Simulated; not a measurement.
# Cr4P4, a composed functional: a self-consistent calculation at fixed positions

Program: an electronic-structure code (development build), plane waves with its own PAW datasets. The cell is a known structure type with other elements put in, then strained and with its atoms displaced. It was generated, and needn't be a real material. It carries a charge of -2 e.

## Input

Lengths are in Å, energies in eV and positions fractional. Keys for the starting density, mixing and convergence are left out.

```yaml
crystal:
  lattice:
    - [5.892848, 0.009022, -0.012216]
    - [0.008325, 5.496719, 0.024315]
    - [-0.006844, 0.014764, 3.278715]
  atoms:
    - { symbol: Cr, position: [0.181505, 0.995891, 0.208302] }
    - { symbol: Cr, position: [0.798725, 0.989898, 0.697837] }
    - { symbol: Cr, position: [0.704354, 0.497225, 0.810765] }
    - { symbol: Cr, position: [0.345834, 0.537192, 0.275793] }
    - { symbol: P, position: [0.568356, 0.226249, 0.253182] }
    - { symbol: P, position: [0.469031, 0.817626, 0.736835] }
    - { symbol: P, position: [0.097361, 0.296801, 0.756919] }
    - { symbol: P, position: [0.897635, 0.659409, 0.25658] }
kpoints:
  mp_grid: { grid: [2, 2, 4], shift: [0, 0, 0] }
magnetization:
  spin_polarized: false
scf:
  occupations: { method: fermi_dirac }
hamiltonian:
  pseudopotentials: { kind: paw }
  xc: { preset: r2scan0, exx: 0.324 }
total_charge: -2
basis:
  ecutwfc: 500
```

## Result

The hybrid ran on the mesh above. Its free energy and density were then corrected to a 3×4×6 mesh, by adding the change that an r2SCAN run showed between the two meshes.

- Free energy: -16523.5798 eV per cell, -2065.4475 eV per atom (its zero depends on the PAW datasets)
- Valence electrons: 78
- k-points at the start of the run: 12
- Spin: not polarised

Electrons near each atom are the smooth valence density's integral over a sphere (radii in Å: Cr 1.40, P 1.39). The spheres may overlap, only waves up to 11 Å⁻¹ are summed, and the values aren't ionic charges.

| Atom | Electrons |
|---|---|
| Cr 1 | 13.85 |
| Cr 2 | 14.09 |
| Cr 3 | 14.64 |
| Cr 4 | 14.11 |
| P 5 | 5.27 |
| P 6 | 5.36 |
| P 7 | 4.99 |
| P 8 | 5.30 |

Long-wave Fourier components of the smooth valence density, as the integral over the cell of the density times exp(-iG·r), in electrons:

| h k l | d, Å | Re | Im |
|---|---|---|---|
| 1 0 0 | 5.893 | -2.71 | 3.27 |
| 0 1 0 | 5.497 | -0.71 | 3.05 |
| 1 1 0 | 4.026 | 14.3 | -3.15 |
| 1 -1 0 | 4.013 | 13.2 | -0.43 |
| 0 0 1 | 3.279 | 1.31 | -0.68 |
| 2 0 0 | 2.946 | -21.1 | 1.27 |
| 1 0 -1 | 2.870 | 29.2 | -2.06 |
| 1 0 1 | 2.860 | -28.8 | 1.03 |
| 0 1 1 | 2.827 | -0.97 | 0.14 |
| 0 1 -1 | 2.805 | -4.33 | -1.66 |
| 0 2 0 | 2.748 | 30.2 | -2.01 |
| 2 1 0 | 2.600 | -7.56 | -6.06 |
| 2 -1 0 | 2.594 | 3.25 | -3.93 |
| 1 -1 -1 | 2.551 | 4.04 | -7.87 |

This state isn't known to be the ground state. Spin polarisation was switched off, and a magnetic state may lie much lower.
